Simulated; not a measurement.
# I6Sc2Pb2, a composed functional: a self-consistent calculation at fixed positions

Program: an electronic-structure code (development build), plane waves with its own PAW datasets. The cell is a known structure type with other elements put in, at an estimated volume. It was generated, and needn't be a real material.

## Input

Lengths are in Å, energies in eV and positions fractional. Keys for the starting density, mixing and convergence are left out.

```yaml
crystal:
  lattice:
    - [4.619465, 0.0, 0.0]
    - [2.309733, -7.433593, 0.0]
    - [0.0, 0.0, -11.84281]
  atoms:
    - { symbol: I, position: [0.9224, 0.1552, 0.75] }
    - { symbol: I, position: [0.0776, 0.8448, 0.25] }
    - { symbol: Sc, position: [0.2489, 0.5022, 0.75] }
    - { symbol: Sc, position: [0.7511, 0.4978, 0.25] }
    - { symbol: I, position: [0.6436, 0.7128, 0.9435] }
    - { symbol: I, position: [0.3564, 0.2872, 0.4435] }
    - { symbol: I, position: [0.3564, 0.2872, 0.0565] }
    - { symbol: I, position: [0.6436, 0.7128, 0.5565] }
    - { symbol: Pb, position: [0.0, 0.0, 0.0] }
    - { symbol: Pb, position: [0.0, 0.0, 0.5] }
kpoints:
  mp_grid: { grid: [4, 3, 2], shift: [0.5, 0.0, 0.5] }
magnetization:
  spin_polarized: false
scf:
  occupations: { method: fermi_dirac }
  lower_state_search: "off"
hamiltonian:
  pseudopotentials: { kind: paw }
  xc: { exchange: r2scan, correlation: pbesol }
basis:
  ecutwfc: 500
```

## Result

- Free energy: -73388.9137 eV per cell, -7338.8914 eV per atom (its zero depends on the PAW datasets)
- Energy extrapolated to zero smearing: -73388.6271 eV per cell
- Valence electrons: 152
- k-points at the start of the run: 6
- Spin: not polarised

Electrons near each atom are the smooth valence density's integral over a sphere (radii in Å: I 1.40, Sc 1.40, Pb 1.40). The spheres may overlap, only waves up to 11 Å⁻¹ are summed, and the values aren't ionic charges.

| Atom | Electrons |
|---|---|
| I 1 | 15.10 |
| I 2 | 15.10 |
| Sc 3 | 9.21 |
| Sc 4 | 9.21 |
| I 5 | 15.09 |
| I 6 | 15.09 |
| I 7 | 15.09 |
| I 8 | 15.09 |
| Pb 9 | 11.85 |
| Pb 10 | 11.85 |

Long-wave Fourier components of the smooth valence density, as its integral over the cell times exp(-iG·r), in electrons:

| h k l | d, Å | Re | Im |
|---|---|---|---|
| 0 1 0 | 7.434 | 8.34 | 0.00 |
| 0 1 1 | 6.296 | 4.25 | 0.00 |
| 0 1 -1 | 6.296 | -4.25 | 0.00 |
| 0 0 2 | 5.921 | 20.0 | 0.00 |
| 0 1 2 | 4.632 | 12.5 | 0.00 |
| 0 1 -2 | 4.632 | 12.5 | 0.00 |
| 1 0 0 | 4.411 | 10.8 | 0.00 |
| 1 1 0 | 4.411 | 10.8 | 0.00 |
| 1 0 1 | 4.134 | -10.3 | 0.00 |
| 1 0 -1 | 4.134 | 10.3 | 0.00 |
| 1 1 1 | 4.134 | 10.3 | 0.00 |
| 1 1 -1 | 4.134 | -10.3 | 0.00 |
| 0 2 0 | 3.717 | -18.8 | 0.00 |
| 0 2 1 | 3.546 | 28.9 | 0.00 |

This state isn't known to be the ground state.
